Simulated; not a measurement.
# C2H5Br, r2SCAN: a self-consistent calculation at fixed positions

Program: an electronic-structure code (development build), plane waves with its own PAW datasets. The system is an isolated atom, molecule or cluster in a periodic box.

## Input

Lengths are in Å, energies in eV and positions fractional. Keys for the starting density, mixing and convergence are left out.

```yaml
crystal:
  lattice:
    - [14.603078, 0.0, 0.0]
    - [0.0, 14.928043, 0.0]
    - [0.0, 0.0, 14.579122]
  atoms:
    - { symbol: C, position: [0.528597885, 0.48463063, 0.542824134] }
    - { symbol: C, position: [0.481327403, 0.454870624, 0.451790122] }
    - { symbol: H, position: [0.494381956, 0.440599393, 0.598703189] }
    - { symbol: Br, position: [0.488174876, 0.608082912, 0.574422553] }
    - { symbol: H, position: [0.599361505, 0.470030577, 0.54279768] }
    - { symbol: H, position: [0.505921251, 0.507486366, 0.401296811] }
    - { symbol: H, position: [0.492163483, 0.391917088, 0.432664865] }
    - { symbol: H, position: [0.400638495, 0.474991154, 0.450711507] }
kpoints:
  mp_grid: { grid: [1, 1, 1], shift: [0.0, 0.0, 0.0] }
magnetization:
  spin_polarized: false
scf:
  occupations: { method: fermi_dirac }
  lower_state_search: "off"
hamiltonian:
  pseudopotentials: { kind: paw }
  xc: r2scan
basis:
  ecutwfc: 500
```

## Result

- Free energy: -3376.3838 eV per cell, -422.0480 eV per atom (its zero depends on the PAW datasets)
- Energy extrapolated to zero smearing: -3376.3838 eV per cell
- Valence electrons: 20
- k-points at the start of the run: 1
- Spin: not polarised

Electrons near each atom are the smooth valence density's integral over a sphere (radii in Å: C 1.06, H 0.66, Br 1.40). The spheres may overlap, only waves up to 11 Å⁻¹ are summed, and the values aren't ionic charges.

| Atom | Electrons |
|---|---|
| C 1 | 4.31 |
| C 2 | 4.53 |
| H 3 | 0.81 |
| Br 4 | 6.14 |
| H 5 | 0.92 |
| H 6 | 0.83 |
| H 7 | 1.01 |
| H 8 | 0.74 |

Long-wave Fourier components of the smooth valence density, as its integral over the cell times exp(-iG·r), in electrons:

| h k l | d, Å | Re | Im |
|---|---|---|---|
| 0 1 0 | 14.928 | -17.5 | 1.65 |
| 1 0 0 | 14.603 | -19.0 | -0.34 |
| 0 0 1 | 14.579 | -17.9 | 2.51 |
| 1 1 0 | 10.439 | 16.8 | -1.39 |
| 1 -1 0 | 10.439 | 16.4 | 1.79 |
| 0 1 1 | 10.430 | 13.5 | -3.11 |
| 0 1 -1 | 10.430 | 17.8 | 0.58 |
| 1 0 1 | 10.318 | 16.5 | -2.12 |
| 1 0 -1 | 10.318 | 17.3 | 2.66 |
| 1 1 1 | 8.488 | -12.6 | 3.06 |
| 1 1 -1 | 8.488 | -17.4 | -0.92 |
| 1 -1 1 | 8.488 | -16.3 | 0.14 |
| 1 -1 -1 | 8.488 | -13.1 | -2.89 |
| 0 2 0 | 7.464 | 11.5 | -1.36 |

This state isn't known to be the ground state.
